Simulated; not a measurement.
# Na4H8P4, r2SCAN: a self-consistent calculation at fixed positions

Program: an electronic-structure code (development build), plane waves with its own PAW datasets. The cell is a known structure type with other elements put in, at an estimated volume, with no exact symmetry. It was generated, and needn't be a real material.

## Input

Lengths are in Å, energies in eV and positions fractional. Keys for the starting density, mixing and convergence are left out.

```yaml
crystal:
  lattice:
    - [5.11134887, -0.03623884, 0.05944961]
    - [-0.04749712, 6.91670532, 0.02098414]
    - [0.05728655, 0.0154275, 4.98641232]
  atoms:
    - { symbol: Na, position: [0.567199, 0.869644, 0.012064] }
    - { symbol: Na, position: [0.443001, 0.123793, 0.518944] }
    - { symbol: Na, position: [0.919534, 0.371317, 0.504009] }
    - { symbol: Na, position: [0.07942, 0.632093, 0.014019] }
    - { symbol: H, position: [0.381797, 0.160518, 0.088689] }
    - { symbol: H, position: [0.610782, 0.839134, 0.579436] }
    - { symbol: H, position: [0.109827, 0.663136, 0.578812] }
    - { symbol: H, position: [0.891581, 0.337098, 0.09516] }
    - { symbol: H, position: [0.957112, 0.91578, 0.160148] }
    - { symbol: H, position: [0.049946, 0.089826, 0.657518] }
    - { symbol: H, position: [0.544169, 0.418015, 0.663059] }
    - { symbol: H, position: [0.466801, 0.590839, 0.154409] }
    - { symbol: P, position: [0.057419, 0.128263, 0.998809] }
    - { symbol: P, position: [0.932691, 0.868688, 0.507241] }
    - { symbol: P, position: [0.434334, 0.635258, 0.501127] }
    - { symbol: P, position: [0.562686, 0.381017, 0.991223] }
kpoints:
  mp_grid: { grid: [4, 3, 4], shift: [0.5, 0.0, 0.5] }
magnetization:
  spin_polarized: false
scf:
  occupations: { method: fermi_dirac }
  lower_state_search: "off"
hamiltonian:
  pseudopotentials: { kind: paw }
  xc: r2scan
basis:
  ecutwfc: 500
```

## Result

- Free energy: -9112.9827 eV per cell, -569.5614 eV per atom (its zero depends on the PAW datasets)
- Energy extrapolated to zero smearing: -9112.9769 eV per cell
- Valence electrons: 64
- k-points at the start of the run: 24
- Spin: not polarised

Electrons near each atom are the smooth valence density's integral over a sphere (radii in Å: Na 1.40, H 0.66, P 1.39). The spheres may overlap, only waves up to 11 Å⁻¹ are summed, and the values aren't ionic charges.

| Atom | Electrons |
|---|---|
| Na 1 | 8.38 |
| Na 2 | 8.36 |
| Na 3 | 8.38 |
| Na 4 | 8.37 |
| H 5 | 0.63 |
| H 6 | 0.67 |
| H 7 | 0.66 |
| H 8 | 0.64 |
| H 9 | 0.65 |
| H 10 | 0.64 |
| H 11 | 0.66 |
| H 12 | 0.65 |
| P 13 | 4.66 |
| P 14 | 4.69 |
| P 15 | 4.69 |
| P 16 | 4.66 |

Long-wave Fourier components of the smooth valence density, as its integral over the cell times exp(-iG·r), in electrons:

| h k l | d, Å | Re | Im |
|---|---|---|---|
| 0 1 0 | 6.916 | 0.15 | 0.75 |
| 1 0 0 | 5.110 | -0.71 | 0.65 |
| 0 0 1 | 4.985 | -0.04 | 0.16 |
| 1 -1 0 | 4.138 | -10.6 | 0.34 |
| 1 1 0 | 4.082 | -8.41 | -0.13 |
| 0 1 1 | 4.056 | 1.39 | 11.9 |
| 0 1 -1 | 4.032 | -1.91 | 10.9 |
| 1 0 1 | 3.611 | 0.23 | -2.14 |
| 1 0 -1 | 3.528 | 0.06 | -0.62 |
| 0 2 0 | 3.458 | -1.67 | -0.04 |
| 1 -1 1 | 3.208 | 2.16 | 6.17 |
| 1 1 1 | 3.194 | 0.36 | 5.10 |
| 1 -1 -1 | 3.161 | -0.17 | 5.34 |
| 1 1 -1 | 3.125 | 0.13 | 5.11 |

This state isn't known to be the ground state.
